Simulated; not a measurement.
# MoSe, r2SCAN: a self-consistent calculation at fixed positions

Program: an electronic-structure code (development build), plane waves with its own PAW datasets. The cell is a known structure type with other elements put in, at an estimated volume. It was generated, and needn't be a real material.

## Input

Lengths are in Å, energies in eV and positions fractional. Keys for the starting density, mixing and convergence are left out.

```yaml
crystal:
  lattice:
    - [0.0, 2.83998, 2.83998]
    - [2.83998, 0.0, 2.83998]
    - [2.83998, 2.83998, 0.0]
  atoms:
    - { symbol: Mo, position: [0.0, 0.0, 0.0] }
    - { symbol: Se, position: [0.5, 0.5, 0.5] }
kpoints:
  mp_grid: { grid: [6, 6, 6], shift: [0.0, 0.0, 0.0] }
magnetization:
  spin_polarized: false
scf:
  occupations: { method: fermi_dirac, width: 0.0827 }
  lower_state_search: "off"
hamiltonian:
  pseudopotentials: { kind: paw }
  xc: r2scan
basis:
  ecutwfc: 500
```

## Result

- Free energy: -10443.7867 eV per cell, -5221.8934 eV per atom (its zero depends on the PAW datasets)
- Energy extrapolated to zero smearing: -10443.7309 eV per cell
- Valence electrons: 30
- k-points at the start of the run: 16
- Spin: not polarised

Electrons near each atom are the smooth valence density's integral over a sphere (radii in Å: Mo 1.40, Se 1.40). The spheres may overlap, only waves up to 11 Å⁻¹ are summed, and the values aren't ionic charges.

| Atom | Electrons |
|---|---|
| Mo 1 | 12.21 |
| Se 2 | 14.99 |

Long-wave Fourier components of the smooth valence density, as its integral over the cell times exp(-iG·r), in electrons:

| h k l | d, Å | Re | Im |
|---|---|---|---|
| 0 0 1 | 3.279 | -3.12 | 0.00 |
| 0 1 0 | 3.279 | -3.12 | 0.00 |
| 1 0 0 | 3.279 | -3.12 | 0.00 |
| 1 1 1 | 3.279 | -3.12 | 0.00 |
| 0 1 1 | 2.840 | 17.7 | 0.00 |
| 1 0 1 | 2.840 | 17.7 | 0.00 |
| 1 1 0 | 2.840 | 17.7 | 0.00 |
| 0 1 -1 | 2.008 | 12.3 | 0.00 |
| 1 0 -1 | 2.008 | 12.3 | 0.00 |
| 1 1 2 | 2.008 | 12.3 | 0.00 |
| 1 2 1 | 2.008 | 12.3 | 0.00 |
| 1 -1 0 | 2.008 | 12.3 | 0.00 |
| 2 1 1 | 2.008 | 12.3 | 0.00 |
| 0 1 2 | 1.713 | -3.35 | 0.00 |

This state isn't known to be the ground state.
